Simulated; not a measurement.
# InAg2Y, r2SCAN: a self-consistent calculation at fixed positions

Program: an electronic-structure code (development build), plane waves with its own PAW datasets. The cell is a known structure type with other elements put in, then strained and with its atoms displaced. It was generated, and needn't be a real material.

## Input

Lengths are in Å, energies in eV and positions fractional. Keys for the starting density, mixing and convergence are left out.

```yaml
crystal:
  lattice:
    - [-0.157841, 3.465718, 3.527348]
    - [3.46888, -0.098718, 3.468225]
    - [3.341839, 3.279554, 0.028323]
  atoms:
    - { symbol: In, position: [0.488593, 0.501435, 0.469817] }
    - { symbol: Ag, position: [0.315499, 0.234515, 0.254676] }
    - { symbol: Ag, position: [0.740231, 0.741783, 0.781162] }
    - { symbol: "Y", position: [0.013944, 0.982517, 0.985853] }
kpoints:
  mp_grid: { grid: [4, 5, 5], shift: [0.5, 0.0, 0.5] }
magnetization:
  spin_polarized: false
scf:
  occupations: { method: fermi_dirac }
  lower_state_search: "off"
hamiltonian:
  pseudopotentials: { kind: paw }
  xc: r2scan
basis:
  ecutwfc: 500
```

## Result

- Free energy: -24680.6651 eV per cell, -6170.1663 eV per atom (its zero depends on the PAW datasets)
- Energy extrapolated to zero smearing: -24680.6468 eV per cell
- Valence electrons: 62
- k-points at the start of the run: 50
- Spin: not polarised

Electrons near each atom are the smooth valence density's integral over a sphere (radii in Å: In 1.40, Ag 1.40, Y 1.40). The spheres may overlap, only waves up to 11 Å⁻¹ are summed, and the values aren't ionic charges.

| Atom | Electrons |
|---|---|
| In 1 | 11.58 |
| Ag 2 | 18.23 |
| Ag 3 | 18.20 |
| Y 4 | 8.88 |

Long-wave Fourier components of the smooth valence density, as the integral over the cell of the density times exp(-iG·r), in electrons:

| h k l | d, Å | Re | Im |
|---|---|---|---|
| 1 0 0 | 4.153 | -9.48 | -0.06 |
| 0 1 0 | 4.060 | -1.84 | 0.91 |
| 1 1 1 | 3.907 | 1.51 | -2.36 |
| 0 0 1 | 3.864 | 0.07 | -1.40 |
| 1 1 0 | 3.483 | -12.5 | 3.42 |
| 0 1 1 | 3.475 | -13.3 | 3.82 |
| 1 0 1 | 3.413 | -12.0 | 9.93 |
| 1 -1 0 | 2.542 | 31.0 | -5.55 |
| 1 0 -1 | 2.469 | 30.3 | -2.68 |
| 2 1 1 | 2.468 | 28.3 | -5.51 |
| 1 2 1 | 2.451 | 30.7 | -0.58 |
| 0 1 -1 | 2.408 | 30.2 | 2.77 |
| 1 1 2 | 2.341 | 28.0 | -3.26 |
| 1 -1 -1 | 2.151 | 4.04 | -1.19 |

This state isn't known to be the ground state.
